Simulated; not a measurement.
# V, PBE: a self-consistent calculation at fixed positions

Program: an electronic-structure code (development build), plane waves with its own PAW datasets. The system is an isolated atom, molecule or cluster in a periodic box.

## Input

Lengths are in Å, energies in eV and positions fractional. Keys for the starting density, mixing and convergence are left out.

```yaml
crystal:
  lattice:
    - [8.951764, 0.0, 0.0]
    - [0.0, 8.951764, 0.0]
    - [0.0, 0.0, 8.951764]
  atoms:
    - { symbol: V, position: [0.5, 0.5, 0.5], spin: 3.0 }
kpoints:
  mp_grid: { grid: [1, 1, 1], shift: [0.0, 0.0, 0.0] }
magnetization:
  spin_polarized: true
scf:
  occupations: { method: fermi_dirac, width: 0.0311 }
hamiltonian:
  pseudopotentials: { kind: paw }
  xc: pbe
basis:
  ecutwfc: 420
```

## Result

- Free energy: -2907.0875 eV per cell, -2907.0875 eV per atom (its zero depends on the PAW datasets)
- Energy extrapolated to zero smearing: -2907.0659 eV per cell
- Valence electrons: 13
- k-points at the start of the run: 1 (the crystal's symmetry wasn't imposed)
- Spin: collinear
- Total spin moment of the cell: about 5.0 μB

Electrons near each atom are the smooth valence density's integral over a sphere (radii in Å: V 1.40). The spheres may overlap, only waves up to 11 Å⁻¹ are summed, and the values aren't ionic charges. The spin moments are the program's own, from other spheres that don't overlap.

| Atom | Electrons | Spin moment, μB |
|---|---|---|
| V 1 | 11.68 | 4.98 |

Long-wave Fourier components of the smooth valence density, as its integral over the cell times exp(-iG·r), in electrons:

| h k l | d, Å | Re | Im |
|---|---|---|---|
| 0 0 1 | 8.952 | -12.2 | 0.00 |
| 0 1 0 | 8.952 | -12.2 | 0.00 |
| 1 0 0 | 8.952 | -12.2 | 0.00 |
| 0 1 1 | 6.330 | 11.5 | 0.00 |
| 0 1 -1 | 6.330 | 11.5 | 0.00 |
| 1 0 1 | 6.330 | 11.5 | 0.00 |
| 1 0 -1 | 6.330 | 11.5 | 0.00 |
| 1 1 0 | 6.330 | 11.5 | 0.00 |
| 1 -1 0 | 6.330 | 11.5 | 0.00 |
| 1 1 1 | 5.168 | -10.9 | 0.00 |
| 1 1 -1 | 5.168 | -10.9 | 0.00 |
| 1 -1 1 | 5.168 | -10.9 | 0.00 |
| 1 -1 -1 | 5.168 | -10.9 | 0.00 |
| 0 0 2 | 4.476 | 10.4 | 0.00 |

This state isn't known to be the ground state.
